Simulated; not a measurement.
# B2Na2P4K4, a composed functional: a self-consistent calculation at fixed positions

Program: an electronic-structure code (development build), plane waves with its own PAW datasets. The cell is strained, with displaced atoms. It was generated, and needn't be a real material.

## Input

Lengths are in Å, energies in eV and positions fractional. Keys for the starting density, mixing and convergence are left out.

```yaml
crystal:
  lattice:
    - [0.016044, 4.965733, 0.033955]
    - [6.262908, -2.462726, -0.006584]
    - [-0.072812, 2.412274, -10.333742]
  atoms:
    - { symbol: B, position: [0.509853, 0.989722, 0.995858] }
    - { symbol: Na, position: [0.315146, 0.456229, 0.854606] }
    - { symbol: Na, position: [0.71401, 0.542641, 0.125266] }
    - { symbol: P, position: [0.438678, 0.306997, 0.374386] }
    - { symbol: P, position: [0.546375, 0.701124, 0.628377] }
    - { symbol: K, position: [0.020606, 0.849572, 0.820764] }
    - { symbol: K, position: [0.956458, 0.134377, 0.18605] }
    - { symbol: B, position: [0.512379, 0.488721, 0.487002] }
    - { symbol: P, position: [0.330794, 0.767962, 0.079828] }
    - { symbol: P, position: [0.662554, 0.22618, 0.919584] }
    - { symbol: K, position: [0.145882, 0.762638, 0.409967] }
    - { symbol: K, position: [0.853357, 0.249586, 0.581644] }
kpoints:
  mp_grid: { grid: [4, 3, 2], shift: [0.5, 0.0, 0.0] }
magnetization:
  spin_polarized: false
scf:
  occupations: { method: fermi_dirac }
  lower_state_search: "off"
hamiltonian:
  pseudopotentials: { kind: paw }
  xc: { exchange: { rpw86: 0.44, rpbe: 0.56 }, correlation: pbe }
basis:
  ecutwfc: 420
```

## Result

- Free energy: -12548.4155 eV per cell, -1045.7013 eV per atom (its zero depends on the PAW datasets)
- Energy extrapolated to zero smearing: -12548.4155 eV per cell
- Valence electrons: 80
- k-points at the start of the run: 12
- Spin: not polarised

Electrons near each atom are the smooth valence density's integral over a sphere (radii in Å: B 1.15, Na 1.40, P 1.39, K 1.40). The spheres may overlap, only waves up to 11 Å⁻¹ are summed, and the values aren't ionic charges.

| Atom | Electrons |
|---|---|
| B 1 | 3.39 |
| Na 2 | 8.29 |
| Na 3 | 8.29 |
| P 4 | 4.92 |
| P 5 | 4.50 |
| K 6 | 7.84 |
| K 7 | 7.83 |
| B 8 | 3.10 |
| P 9 | 4.91 |
| P 10 | 4.85 |
| K 11 | 7.84 |
| K 12 | 7.85 |

Long-wave Fourier components of the smooth valence density, as its integral over the cell times exp(-iG·r), in electrons:

| h k l | d, Å | Re | Im |
|---|---|---|---|
| 0 0 1 | 10.350 | 5.55 | 0.18 |
| 0 1 0 | 6.271 | -7.31 | 0.53 |
| 0 1 -1 | 5.386 | 1.77 | 2.15 |
| 0 1 1 | 5.341 | -0.72 | -0.03 |
| 0 0 2 | 5.175 | 3.85 | 0.92 |
| 1 0 0 | 4.531 | 2.17 | 1.30 |
| 1 -1 0 | 4.505 | 2.09 | -0.84 |
| 1 0 1 | 4.500 | 0.06 | -0.09 |
| 1 -1 1 | 4.488 | -1.47 | 0.34 |
| 0 1 -2 | 4.010 | 0.92 | -0.39 |
| 0 1 2 | 3.973 | -6.14 | 0.11 |
| 1 0 -1 | 3.872 | -6.92 | 2.41 |
| 1 -1 -1 | 3.848 | 10.2 | -1.67 |
| 1 -1 2 | 3.815 | -2.80 | 0.16 |

This state isn't known to be the ground state.
